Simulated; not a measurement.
# Sr2Ag2As2In4Sb4, r2SCAN: a self-consistent calculation at fixed positions

Program: an electronic-structure code (development build), plane waves with its own PAW datasets. The cell is a stack of two films. It was generated, and needn't be a real material.

## Input

Lengths are in Å, energies in eV and positions fractional. Keys for the starting density, mixing and convergence are left out.

```yaml
crystal:
  lattice:
    - [4.415065, 0.070754, -0.020875]
    - [-2.146258, 3.81493, -0.021904]
    - [-0.111313, -0.199139, 23.411713]
  atoms:
    - { symbol: Sr, position: [0.377491, 0.804427, 0.207796] }
    - { symbol: Sr, position: [0.392276, 0.795082, 0.038283] }
    - { symbol: Ag, position: [0.745108, 0.490201, 0.13052] }
    - { symbol: Ag, position: [0.063444, 0.123913, 0.290745] }
    - { symbol: As, position: [0.727989, 0.46174, 0.298038] }
    - { symbol: As, position: [0.065431, 0.152143, 0.120725] }
    - { symbol: In, position: [0.532969, 0.402116, 0.415763] }
    - { symbol: In, position: [0.880837, 0.034083, 0.572849] }
    - { symbol: In, position: [0.199755, 0.752278, 0.72827] }
    - { symbol: In, position: [0.544604, 0.384462, 0.886786] }
    - { symbol: Sb, position: [0.889984, 0.106755, 0.457086] }
    - { symbol: Sb, position: [0.171865, 0.722705, 0.613064] }
    - { symbol: Sb, position: [0.533528, 0.416015, 0.765476] }
    - { symbol: Sb, position: [0.866147, 0.091668, 0.918414] }
kpoints:
  mp_grid: { grid: [5, 5, 1], shift: [0.5, 0.0, 0.0] }
magnetization:
  spin_polarized: false
scf:
  occupations: { method: fermi_dirac }
  lower_state_search: "off"
hamiltonian:
  pseudopotentials: { kind: paw }
  xc: r2scan
basis:
  ecutwfc: 500
```

## Result

- Free energy: -80495.4502 eV per cell, -5749.6750 eV per atom (its zero depends on the PAW datasets)
- Energy extrapolated to zero smearing: -80495.4260 eV per cell
- Valence electrons: 200
- k-points at the start of the run: 13
- Spin: not polarised

Electrons near each atom are the smooth valence density's integral over a sphere (radii in Å: Sr 1.40, Ag 1.40, As 1.40, In 1.40, Sb 1.40). The spheres may overlap, only waves up to 11 Å⁻¹ are summed, and the values aren't ionic charges.

| Atom | Electrons |
|---|---|
| Sr 1 | 8.09 |
| Sr 2 | 8.01 |
| Ag 3 | 18.28 |
| Ag 4 | 18.21 |
| As 5 | 14.15 |
| As 6 | 14.29 |
| In 7 | 11.50 |
| In 8 | 11.65 |
| In 9 | 11.64 |
| In 10 | 11.66 |
| Sb 11 | 13.30 |
| Sb 12 | 13.36 |
| Sb 13 | 13.30 |
| Sb 14 | 13.38 |

Long-wave Fourier components of the smooth valence density, as its integral over the cell times exp(-iG·r), in electrons:

| h k l | d, Å | Re | Im |
|---|---|---|---|
| 0 0 1 | 23.409 | 0.73 | -20.2 |
| 0 0 2 | 11.704 | -17.0 | -6.46 |
| 0 0 3 | 7.803 | -8.58 | 1.16 |
| 0 0 4 | 5.852 | -18.2 | -3.99 |
| 0 0 5 | 4.682 | -34.1 | 14.5 |
| 0 0 6 | 3.901 | -48.5 | 48.6 |
| 1 0 0 | 3.882 | 15.2 | 17.6 |
| 0 1 0 | 3.848 | -3.95 | -23.7 |
| 1 0 -1 | 3.840 | -27.8 | 18.3 |
| 1 0 1 | 3.820 | 2.26 | -11.0 |
| 0 1 -1 | 3.808 | 11.6 | -3.58 |
| 0 1 1 | 3.787 | -28.8 | -4.38 |
| 1 -1 0 | 3.777 | 20.9 | -7.89 |
| 1 -1 1 | 3.729 | -0.33 | -21.6 |

This state isn't known to be the ground state.
